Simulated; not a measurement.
# F5SbAg2Rb2, PBE: a self-consistent calculation at fixed positions

Program: an electronic-structure code (development build), plane waves with its own PAW datasets. The cell is a crystal's, with a point defect. It was generated, and needn't be a real material.

## Input

Lengths are in Å, energies in eV and positions fractional. Keys for the starting density, mixing and convergence are left out.

```yaml
crystal:
  lattice:
    - [-3.252512, 3.229675, 4.144383]
    - [3.17945, -3.231962, 4.090479]
    - [3.222265, 3.201714, -4.146125]
  atoms:
    - { symbol: F, position: [0.737513, 0.221816, 0.945254] }
    - { symbol: F, position: [0.202775, 0.26524, 0.504215] }
    - { symbol: Sb, position: [0.218503, 0.757041, 0.032994] }
    - { symbol: F, position: [0.744779, 0.699037, 0.479571] }
    - { symbol: Ag, position: [0.516954, 0.996581, 0.496713] }
    - { symbol: Ag, position: [0.998744, 0.540045, 0.523548] }
    - { symbol: Rb, position: [0.244966, 0.216985, 0.970835] }
    - { symbol: Rb, position: [0.749024, 0.758153, 0.994406] }
    - { symbol: F, position: [0.727881, 0.215527, 0.480661] }
    - { symbol: F, position: [0.268957, 0.769661, 0.48185] }
kpoints:
  mp_grid: { grid: [4, 4, 4], shift: [0.5, 0.5, 0.0] }
magnetization:
  spin_polarized: false
scf:
  occupations: { method: fermi_dirac }
  lower_state_search: "off"
hamiltonian:
  pseudopotentials: { kind: paw }
  xc: pbe
total_charge: -1
basis:
  ecutwfc: 420
```

## Result

- Free energy: -32227.7604 eV per cell, -3222.7760 eV per atom (its zero depends on the PAW datasets)
- Energy extrapolated to zero smearing: -32227.7029 eV per cell
- Valence electrons: 107
- k-points at the start of the run: 32
- Spin: not polarised

Electrons near each atom are the smooth valence density's integral over a sphere (radii in Å: F 0.96, Sb 1.40, Ag 1.40, Rb 1.40). The spheres may overlap, only waves up to 11 Å⁻¹ are summed, and the values aren't ionic charges.

| Atom | Electrons |
|---|---|
| F 1 | 6.73 |
| F 2 | 6.68 |
| Sb 3 | 13.95 |
| F 4 | 6.77 |
| Ag 5 | 19.21 |
| Ag 6 | 18.54 |
| Rb 7 | 7.56 |
| Rb 8 | 7.58 |
| F 9 | 6.79 |
| F 10 | 6.77 |

Long-wave Fourier components of the smooth valence density, as its integral over the cell times exp(-iG·r), in electrons:

| h k l | d, Å | Re | Im |
|---|---|---|---|
| 1 0 -1 | 5.097 | 4.64 | -9.98 |
| 0 1 -1 | 5.070 | -2.80 | 4.34 |
| 1 0 0 | 5.067 | 2.25 | -3.56 |
| 0 1 0 | 5.011 | 3.32 | 10.1 |
| 1 -1 0 | 4.558 | -36.8 | -3.78 |
| 0 0 1 | 4.516 | -26.5 | 0.94 |
| 1 1 -1 | 4.117 | 35.5 | 4.01 |
| 1 -1 1 | 3.216 | 20.6 | -1.44 |
| 1 -1 -1 | 3.200 | 20.8 | -1.58 |
| 2 0 -1 | 3.074 | -25.8 | -0.80 |
| 1 1 -2 | 3.062 | -21.7 | 0.74 |
| 0 2 -1 | 3.037 | -26.6 | 4.25 |
| 1 1 0 | 3.023 | -19.1 | 3.62 |
| 2 -1 -1 | 2.728 | -14.8 | 8.77 |

This state isn't known to be the ground state.
